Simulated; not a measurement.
# YB2Ru3, r2SCANh: a self-consistent calculation at fixed positions

Program: an electronic-structure code (development build), plane waves with its own PAW datasets. The cell matches entry 1510826 of the Crystallography Open Database, at 1.045 times its volume per atom.

## Input

Lengths are in Å, energies in eV and positions fractional. Keys for the starting density, mixing and convergence are left out.

```yaml
crystal:
  lattice:
    - [5.561957, 0.0, 0.0]
    - [-2.780979, 4.816801, 0.0]
    - [0.0, 0.0, 3.072725]
  atoms:
    - { symbol: "Y", position: [0.0, 0.0, 0.0] }
    - { symbol: B, position: [0.3333, 0.6667, 0.0] }
    - { symbol: B, position: [0.6666, 0.3333, 0.0] }
    - { symbol: Ru, position: [0.5, 0.0, 0.5] }
    - { symbol: Ru, position: [0.5, 0.5, 0.5] }
    - { symbol: Ru, position: [0.0, 0.5, 0.5] }
kpoints:
  mp_grid: { grid: [2, 2, 4], shift: [0, 0, 0] }
magnetization:
  spin_polarized: false
scf:
  occupations: { method: cold, width: 0.0133 }
hamiltonian:
  pseudopotentials: { kind: paw }
  xc: r2scanh
basis:
  ecutwfc: 500
```

## Result

The hybrid ran on the mesh above. Its free energy and density were then corrected to a 4×4×6 mesh, by adding the change that an r2SCAN run showed between the two meshes.

- Free energy: -21845.7663 eV per cell, -3640.9611 eV per atom (its zero depends on the PAW datasets)
- Valence electrons: 65
- k-points at the start of the run: 9
- Spin: not polarised

Electrons near each atom are the smooth valence density's integral over a sphere (radii in Å: Y 1.40, B 1.15, Ru 1.40). The spheres may overlap, only waves up to 11 Å⁻¹ are summed, and the values aren't ionic charges.

| Atom | Electrons |
|---|---|
| Y 1 | 8.86 |
| B 2 | 3.03 |
| B 3 | 3.03 |
| Ru 4 | 15.42 |
| Ru 5 | 15.43 |
| Ru 6 | 15.43 |

Long-wave Fourier components of the smooth valence density, as its integral over the cell times exp(-iG·r), in electrons:

| h k l | d, Å | Re | Im |
|---|---|---|---|
| 0 1 0 | 4.817 | -7.32 | 0.00 |
| 1 0 0 | 4.817 | -7.34 | 0.00 |
| 1 -1 0 | 4.817 | -7.34 | 0.00 |
| 0 0 1 | 3.073 | -21.5 | 0.00 |
| 1 1 0 | 2.781 | -2.05 | 0.00 |
| 1 -2 0 | 2.781 | -2.05 | 0.00 |
| 2 -1 0 | 2.781 | -2.05 | 0.00 |
| 0 1 1 | 2.591 | 11.6 | 0.00 |
| 0 1 -1 | 2.591 | 11.6 | 0.00 |
| 1 0 1 | 2.591 | 11.6 | 0.00 |
| 1 0 -1 | 2.591 | 11.6 | 0.00 |
| 1 -1 1 | 2.591 | 11.6 | 0.00 |
| 1 -1 -1 | 2.591 | 11.6 | 0.00 |
| 0 2 0 | 2.408 | 25.6 | 0.00 |

This state isn't known to be the ground state.
